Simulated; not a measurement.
# OSm, a composed functional: a self-consistent calculation at fixed positions

Program: an electronic-structure code (development build), plane waves with its own PAW datasets. The system is an isolated atom, molecule or cluster in a periodic box.

## Input

Lengths are in Å, energies in eV and positions fractional. Keys for the starting density, mixing and convergence are left out.

```yaml
crystal:
  lattice:
    - [10.031363, 0.0, 0.0]
    - [0.0, 12.291088, 0.0]
    - [0.0, 0.0, 10.055659]
  atoms:
    - { symbol: O, position: [0.903422, 0.934352, 0.24153] }
    - { symbol: Sm, position: [0.993572, 0.125573, 0.363285] }
kpoints:
  mp_grid: { grid: [1, 1, 1], shift: [0.0, 0.0, 0.0] }
magnetization:
  spin_polarized: false
scf:
  occupations: { method: fermi_dirac }
  lower_state_search: "off"
hamiltonian:
  pseudopotentials: { kind: paw }
  xc: { exchange: { pbe: 0.33, slater: 0.67 }, correlation: lyp }
basis:
  ecutwfc: 420
```

## Result

- Free energy: -8602.0773 eV per cell, -4301.0386 eV per atom (its zero depends on the PAW datasets)
- Energy extrapolated to zero smearing: -8601.5063 eV per cell
- Valence electrons: 22
- k-points at the start of the run: 1
- Spin: not polarised

Electrons near each atom are the smooth valence density's integral over a sphere (radii in Å: O 0.95, Sm 1.40). The spheres may overlap, only waves up to 11 Å⁻¹ are summed, and the values aren't ionic charges.

| Atom | Electrons |
|---|---|
| O 1 | 5.23 |
| Sm 2 | 13.57 |

Long-wave Fourier components of the smooth valence density, as its integral over the cell times exp(-iG·r), in electrons:

| h k l | d, Å | Re | Im |
|---|---|---|---|
| 0 1 0 | 12.291 | 16.3 | -7.80 |
| 0 0 1 | 10.056 | -9.05 | -17.3 |
| 1 0 0 | 10.031 | 19.6 | 4.22 |
| 0 1 1 | 7.783 | -10.9 | -6.54 |
| 0 1 -1 | 7.783 | -1.10 | 19.6 |
| 1 1 0 | 7.772 | 13.3 | -4.06 |
| 1 -1 0 | 7.772 | 15.4 | 11.4 |
| 1 0 1 | 7.102 | -4.66 | -15.4 |
| 1 0 -1 | 7.102 | -12.5 | 15.1 |
| 1 1 1 | 6.149 | -7.60 | -4.31 |
| 1 1 -1 | 6.149 | -4.41 | 16.5 |
| 1 -1 1 | 6.149 | 3.00 | -18.8 |
| 1 -1 -1 | 6.149 | -13.9 | 6.29 |
| 0 2 0 | 6.146 | 3.98 | -8.58 |

This state isn't known to be the ground state.
